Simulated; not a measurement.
# NAuCa3, r2SCAN50: a self-consistent calculation at fixed positions

Program: an electronic-structure code (development build), plane waves with its own PAW datasets. The cell matches entry 1510068 of the Crystallography Open Database, at 0.977 times its volume per atom.

## Input

Lengths are in Å, energies in eV and positions fractional. Keys for the starting density, mixing and convergence are left out.

```yaml
crystal:
  lattice:
    - [4.783669, 0.0, 0.0]
    - [0.0, 4.783669, 0.0]
    - [0.0, 0.0, 4.783669]
  atoms:
    - { symbol: "N", position: [0.5, 0.5, 0.5] }
    - { symbol: Au, position: [0.0, 0.0, 0.0] }
    - { symbol: Ca, position: [0.0, 0.5, 0.5] }
    - { symbol: Ca, position: [0.5, 0.0, 0.5] }
    - { symbol: Ca, position: [0.5, 0.5, 0.0] }
kpoints:
  mp_grid: { grid: [2, 2, 2], shift: [0, 0, 0] }
magnetization:
  spin_polarized: false
scf:
  occupations: { method: fermi_dirac }
hamiltonian:
  pseudopotentials: { kind: paw }
  xc: r2scan50
basis:
  ecutwfc: 500
```

## Result

The hybrid ran on the mesh above. Its free energy and density were then corrected to a 4×4×4 mesh, by adding the change that an r2SCAN run showed between the two meshes.

- Free energy: -19009.6317 eV per cell, -3801.9263 eV per atom (its zero depends on the PAW datasets)
- Valence electrons: 54
- k-points at the start of the run: 4
- Spin: not polarised

Electrons near each atom are the smooth valence density's integral over a sphere (radii in Å: N 1.02, Au 1.40, Ca 1.40). The spheres may overlap, only waves up to 11 Å⁻¹ are summed, and the values aren't ionic charges.

| Atom | Electrons |
|---|---|
| N 1 | 4.88 |
| Au 2 | 17.86 |
| Ca 3 | 8.51 |
| Ca 4 | 8.51 |
| Ca 5 | 8.51 |

Long-wave Fourier components of the smooth valence density, as its integral over the cell times exp(-iG·r), in electrons:

| h k l | d, Å | Re | Im |
|---|---|---|---|
| 0 0 1 | 4.784 | 3.46 | 0.00 |
| 0 1 0 | 4.784 | 3.46 | 0.00 |
| 1 0 0 | 4.784 | 3.46 | 0.00 |
| 0 1 1 | 3.383 | 10.9 | 0.00 |
| 0 1 -1 | 3.383 | 10.9 | 0.00 |
| 1 0 1 | 3.383 | 10.9 | 0.00 |
| 1 0 -1 | 3.383 | 10.9 | 0.00 |
| 1 1 0 | 3.383 | 10.9 | 0.00 |
| 1 -1 0 | 3.383 | 10.9 | 0.00 |
| 1 1 1 | 2.762 | 23.1 | 0.00 |
| 1 1 -1 | 2.762 | 23.1 | 0.00 |
| 1 -1 1 | 2.762 | 23.1 | 0.00 |
| 1 -1 -1 | 2.762 | 23.1 | 0.00 |
| 0 0 2 | 2.392 | 25.6 | 0.00 |

This state isn't known to be the ground state.
